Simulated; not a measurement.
# Mn2Al2F10, PBE: a self-consistent calculation at fixed positions

Program: an electronic-structure code (development build), plane waves with its own PAW datasets. The cell matches entry 1000348 of the Crystallography Open Database, at 1.030 times its volume per atom.

## Input

Lengths are in Å, energies in eV and positions fractional. Keys for the starting density, mixing and convergence are left out.

```yaml
crystal:
  lattice:
    - [3.619455, 0.0, 0.0]
    - [1.809728, -4.976158, 0.0]
    - [0.0, 0.0, -9.632152]
  atoms:
    - { symbol: Mn, position: [0.5, 0.0, 0.0] }
    - { symbol: Mn, position: [0.5, 0.0, 0.5] }
    - { symbol: Al, position: [0.2059, 0.5882, 0.75] }
    - { symbol: Al, position: [0.7941, 0.4118, 0.25] }
    - { symbol: F, position: [0.3296, 0.3408, 0.8824] }
    - { symbol: F, position: [0.6704, 0.6592, 0.3824] }
    - { symbol: F, position: [0.6704, 0.6592, 0.1176] }
    - { symbol: F, position: [0.3296, 0.3408, 0.6176] }
    - { symbol: F, position: [0.0731, 0.8538, 0.8844] }
    - { symbol: F, position: [0.9269, 0.1462, 0.3844] }
    - { symbol: F, position: [0.9269, 0.1462, 0.1156] }
    - { symbol: F, position: [0.0731, 0.8538, 0.6156] }
    - { symbol: F, position: [0.6923, 0.6154, 0.75] }
    - { symbol: F, position: [0.3077, 0.3846, 0.25] }
kpoints:
  mp_grid: { grid: [5, 4, 2], shift: [0.5, 0.5, 0.5] }
magnetization:
  spin_polarized: false
scf:
  occupations: { method: fermi_dirac }
  lower_state_search: "off"
hamiltonian:
  pseudopotentials: { kind: paw }
  xc: pbe
basis:
  ecutwfc: 420
```

## Result

- Free energy: -16963.7865 eV per cell, -1211.6990 eV per atom (its zero depends on the PAW datasets)
- Energy extrapolated to zero smearing: -16963.5118 eV per cell
- Valence electrons: 106
- k-points at the start of the run: 10
- Spin: not polarised

Electrons near each atom are the smooth valence density's integral over a sphere (radii in Å: Mn 1.40, Al 1.40, F 0.96). The spheres may overlap, only waves up to 11 Å⁻¹ are summed, and the values aren't ionic charges.

| Atom | Electrons |
|---|---|
| Mn 1 | 14.03 |
| Mn 2 | 14.03 |
| Al 3 | 4.56 |
| Al 4 | 4.56 |
| F 5 | 6.76 |
| F 6 | 6.76 |
| F 7 | 6.76 |
| F 8 | 6.76 |
| F 9 | 6.73 |
| F 10 | 6.73 |
| F 11 | 6.73 |
| F 12 | 6.73 |
| F 13 | 6.82 |
| F 14 | 6.82 |

Long-wave Fourier components of the smooth valence density, as its integral over the cell times exp(-iG·r), in electrons:

| h k l | d, Å | Re | Im |
|---|---|---|---|
| 0 1 0 | 4.976 | 14.9 | 0.00 |
| 0 0 2 | 4.816 | 15.0 | 0.00 |
| 0 1 1 | 4.421 | -8.43 | 0.00 |
| 0 1 -1 | 4.421 | 8.43 | 0.00 |
| 0 1 2 | 3.461 | 32.4 | 0.00 |
| 0 1 -2 | 3.461 | 32.4 | 0.00 |
| 1 1 0 | 3.401 | -16.2 | 0.00 |
| 1 0 0 | 3.401 | -16.2 | 0.00 |
| 1 0 1 | 3.207 | 10.4 | 0.00 |
| 1 0 -1 | 3.207 | -10.4 | 0.00 |
| 1 1 1 | 3.207 | -10.4 | 0.00 |
| 1 1 -1 | 3.207 | 10.4 | 0.00 |
| 1 0 2 | 2.778 | -14.9 | 0.00 |
| 1 0 -2 | 2.778 | -14.9 | 0.00 |

This state isn't known to be the ground state.
